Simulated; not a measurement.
# NaS2Cu, PBE0: a self-consistent calculation at fixed positions

Program: an electronic-structure code (development build), plane waves with its own PAW datasets. The cell is a known structure type with other elements put in, at an estimated volume. It was generated, and needn't be a real material.

## Input

Lengths are in Å, energies in eV and positions fractional. Keys for the starting density, mixing and convergence are left out.

```yaml
crystal:
  lattice:
    - [3.53418608, 0.0, 0.0]
    - [-1.76709304, 3.06070159, 0.0]
    - [-1.76709304, 1.02023353, 6.49701319]
  atoms:
    - { symbol: Na, position: [0.5, 0.5, 0.5] }
    - { symbol: S, position: [0.263, 0.737, 0.789] }
    - { symbol: S, position: [0.737, 0.263, 0.211] }
    - { symbol: Cu, position: [0.0, 0.0, 0.0], spin: 1.0 }
kpoints:
  mp_grid: { grid: [6, 6, 3], shift: [0, 0, 0] }
magnetization:
  spin_polarized: true
scf:
  occupations: { method: fermi_dirac }
hamiltonian:
  pseudopotentials: { kind: paw }
  xc: pbe0
basis:
  ecutwfc: 420
```

## Result

- Free energy: -9917.5818 eV per cell, -2479.3955 eV per atom (its zero depends on the PAW datasets)
- Energy extrapolated to zero smearing: -9917.5785 eV per cell
- Valence electrons: 40
- k-points at the start of the run: 34
- Spin: collinear
- Total spin moment of the cell: about 2.0 μB

Electrons near each atom are the smooth valence density's integral over a sphere (radii in Å: Na 1.40, S 1.32, Cu 1.40). The spheres may overlap, only waves up to 11 Å⁻¹ are summed, and the values aren't ionic charges. The spin moments are the program's own, from other spheres that don't overlap.

| Atom | Electrons | Spin moment, μB |
|---|---|---|
| Na 1 | 8.34 | 0.03 |
| S 2 | 5.29 | 0.50 |
| S 3 | 5.29 | 0.50 |
| Cu 4 | 18.45 | 0.64 |

Long-wave Fourier components of the smooth valence density, as its integral over the cell times exp(-iG·r), in electrons:

| h k l | d, Å | Re | Im |
|---|---|---|---|
| 0 0 1 | 6.497 | 12.0 | 0.00 |
| 0 0 2 | 3.248 | 16.5 | 0.00 |
| 1 0 0 | 3.024 | 7.43 | 0.00 |
| 1 -1 -1 | 3.024 | 7.43 | 0.00 |
| 0 1 0 | 3.024 | 7.43 | 0.00 |
| 0 1 1 | 2.920 | 15.9 | 0.00 |
| 1 0 -1 | 2.920 | 15.9 | 0.00 |
| 1 -1 0 | 2.920 | 15.9 | 0.00 |
| 0 1 -1 | 2.592 | 23.4 | 0.00 |
| 1 0 1 | 2.592 | 23.4 | 0.00 |
| 1 -1 -2 | 2.592 | 23.4 | 0.00 |
| 0 1 2 | 2.407 | 5.67 | 0.00 |
| 1 0 -2 | 2.407 | 5.67 | 0.00 |
| 1 -1 1 | 2.407 | 5.67 | 0.00 |

This state isn't known to be the ground state.
